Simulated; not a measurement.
# Hf4Dy4O8, PBE: a self-consistent calculation at fixed positions

Program: an electronic-structure code (development build), plane waves with its own PAW datasets. The cell is a known structure type with other elements put in, then strained and with its atoms displaced. It was generated, and needn't be a real material.

## Input

Lengths are in Å, energies in eV and positions fractional. Keys for the starting density, mixing and convergence are left out.

```yaml
crystal:
  lattice:
    - [6.397317, -0.027695, -0.005005]
    - [-0.027495, 6.356701, 0.004475]
    - [-3.170086, 0.017693, 5.650358]
  atoms:
    - { symbol: Hf, position: [0.244355, 0.645053, 0.02818] }
    - { symbol: Hf, position: [0.727631, 0.13485, 0.496888] }
    - { symbol: Hf, position: [0.723923, 0.386102, 0.978344] }
    - { symbol: Hf, position: [0.270125, 0.870024, 0.502059] }
    - { symbol: Dy, position: [0.249388, 0.133554, 0.984917] }
    - { symbol: Dy, position: [0.757812, 0.642537, 0.4965] }
    - { symbol: Dy, position: [0.780651, 0.860033, 0.011959] }
    - { symbol: Dy, position: [0.262976, 0.374797, 0.517794] }
    - { symbol: O, position: [0.982348, 0.145216, 0.174641] }
    - { symbol: O, position: [0.995513, 0.663873, 0.30178] }
    - { symbol: O, position: [0.994897, 0.864938, 0.817334] }
    - { symbol: O, position: [0.999384, 0.333945, 0.694765] }
    - { symbol: O, position: [0.436178, 0.091068, 0.750705] }
    - { symbol: O, position: [0.559848, 0.605743, 0.744437] }
    - { symbol: O, position: [0.540901, 0.882209, 0.240717] }
    - { symbol: O, position: [0.481928, 0.378748, 0.272713] }
kpoints:
  mp_grid: { grid: [3, 3, 3], shift: [0.5, 0.0, 0.5] }
magnetization:
  spin_polarized: false
scf:
  occupations: { method: fermi_dirac }
  lower_state_search: "off"
hamiltonian:
  pseudopotentials: { kind: paw }
  xc: pbe
basis:
  ecutwfc: 420
```

## Result

- Free energy: -109849.1006 eV per cell, -6865.5688 eV per atom (its zero depends on the PAW datasets)
- Energy extrapolated to zero smearing: -109847.8264 eV per cell
- Valence electrons: 232
- k-points at the start of the run: 14
- Spin: not polarised

Electrons near each atom are the smooth valence density's integral over a sphere (radii in Å: Hf 1.40, Dy 1.40, O 0.95). The spheres may overlap, only waves up to 11 Å⁻¹ are summed, and the values aren't ionic charges.

| Atom | Electrons |
|---|---|
| Hf 1 | 24.07 |
| Hf 2 | 24.17 |
| Hf 3 | 24.20 |
| Hf 4 | 24.21 |
| Dy 5 | 18.22 |
| Dy 6 | 18.19 |
| Dy 7 | 18.34 |
| Dy 8 | 18.14 |
| O 9 | 5.67 |
| O 10 | 5.74 |
| O 11 | 5.75 |
| O 12 | 5.73 |
| O 13 | 5.73 |
| O 14 | 5.78 |
| O 15 | 5.70 |
| O 16 | 5.67 |

Long-wave Fourier components of the smooth valence density, as its integral over the cell times exp(-iG·r), in electrons:

| h k l | d, Å | Re | Im |
|---|---|---|---|
| 0 1 0 | 6.356 | 0.88 | 4.49 |
| 0 0 1 | 5.648 | -0.04 | 0.98 |
| 1 0 0 | 5.577 | -5.15 | 0.97 |
| 1 0 -1 | 5.556 | 8.58 | 0.27 |
| 0 1 1 | 4.225 | -1.25 | 2.50 |
| 0 1 -1 | 4.219 | -18.3 | 2.99 |
| 1 -1 0 | 4.206 | -8.81 | -10.5 |
| 1 -1 -1 | 4.200 | 3.87 | -10.6 |
| 1 1 0 | 4.178 | 12.5 | 2.26 |
| 1 1 -1 | 4.166 | -1.45 | 1.75 |
| 1 0 1 | 3.251 | 7.31 | -0.40 |
| 1 0 -2 | 3.239 | 10.3 | 1.54 |
| 2 0 -1 | 3.199 | 1.25 | -2.42 |
| 0 2 0 | 3.178 | -14.8 | 1.22 |

This state isn't known to be the ground state.
